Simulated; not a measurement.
# CaGe2Al2, PBE: a self-consistent calculation at fixed positions

Program: an electronic-structure code (development build), plane waves with its own PAW datasets. The cell is a known structure type with other elements put in, at an estimated volume. It was generated, and needn't be a real material.

## Input

Lengths are in Å, energies in eV and positions fractional. Keys for the starting density, mixing and convergence are left out.

```yaml
crystal:
  lattice:
    - [4.253926, 0.0, 0.0]
    - [-2.126963, 3.684011, 0.0]
    - [0.0, 0.0, 6.776944]
  atoms:
    - { symbol: Ca, position: [0.0, 0.0, 0.0] }
    - { symbol: Ge, position: [0.3333, 0.6667, 0.2573] }
    - { symbol: Ge, position: [0.6667, 0.3333, 0.7427] }
    - { symbol: Al, position: [0.3333, 0.6667, 0.642] }
    - { symbol: Al, position: [0.6667, 0.3333, 0.358] }
kpoints:
  mp_grid: { grid: [5, 5, 3], shift: [0.0, 0.0, 0.0] }
magnetization:
  spin_polarized: false
scf:
  occupations: { method: gaussian, width: 0.0143 }
  lower_state_search: "off"
hamiltonian:
  pseudopotentials: { kind: paw }
  xc: pbe
basis:
  ecutwfc: 420
```

## Result

- Free energy: -11483.6492 eV per cell, -2296.7298 eV per atom (its zero depends on the PAW datasets)
- Energy extrapolated to zero smearing: -11483.6489 eV per cell
- Valence electrons: 44
- k-points at the start of the run: 24
- Spin: not polarised

Electrons near each atom are the smooth valence density's integral over a sphere (radii in Å: Ca 1.40, Ge 1.40, Al 1.40). The spheres may overlap, only waves up to 11 Å⁻¹ are summed, and the values aren't ionic charges.

| Atom | Electrons |
|---|---|
| Ca 1 | 8.49 |
| Ge 2 | 13.18 |
| Ge 3 | 13.18 |
| Al 4 | 2.16 |
| Al 5 | 2.16 |

Long-wave Fourier components of the smooth valence density, as its integral over the cell times exp(-iG·r), in electrons:

| h k l | d, Å | Re | Im |
|---|---|---|---|
| 0 0 1 | 6.777 | 4.72 | 0.00 |
| 0 1 0 | 3.684 | -5.28 | 0.00 |
| 1 0 0 | 3.684 | -5.28 | 0.00 |
| 1 -1 0 | 3.684 | -5.29 | 0.00 |
| 0 0 2 | 3.389 | -14.9 | 0.00 |
| 0 1 1 | 3.237 | 23.5 | 0.00 |
| 0 1 -1 | 3.237 | -9.87 | 0.00 |
| 1 0 1 | 3.237 | -9.87 | 0.00 |
| 1 0 -1 | 3.237 | 23.5 | 0.00 |
| 1 -1 1 | 3.237 | 23.5 | 0.00 |
| 1 -1 -1 | 3.237 | -9.87 | 0.00 |
| 0 1 2 | 2.494 | 12.1 | 0.00 |
| 0 1 -2 | 2.494 | 14.5 | 0.00 |
| 1 0 2 | 2.494 | 14.5 | 0.00 |

This state isn't known to be the ground state.
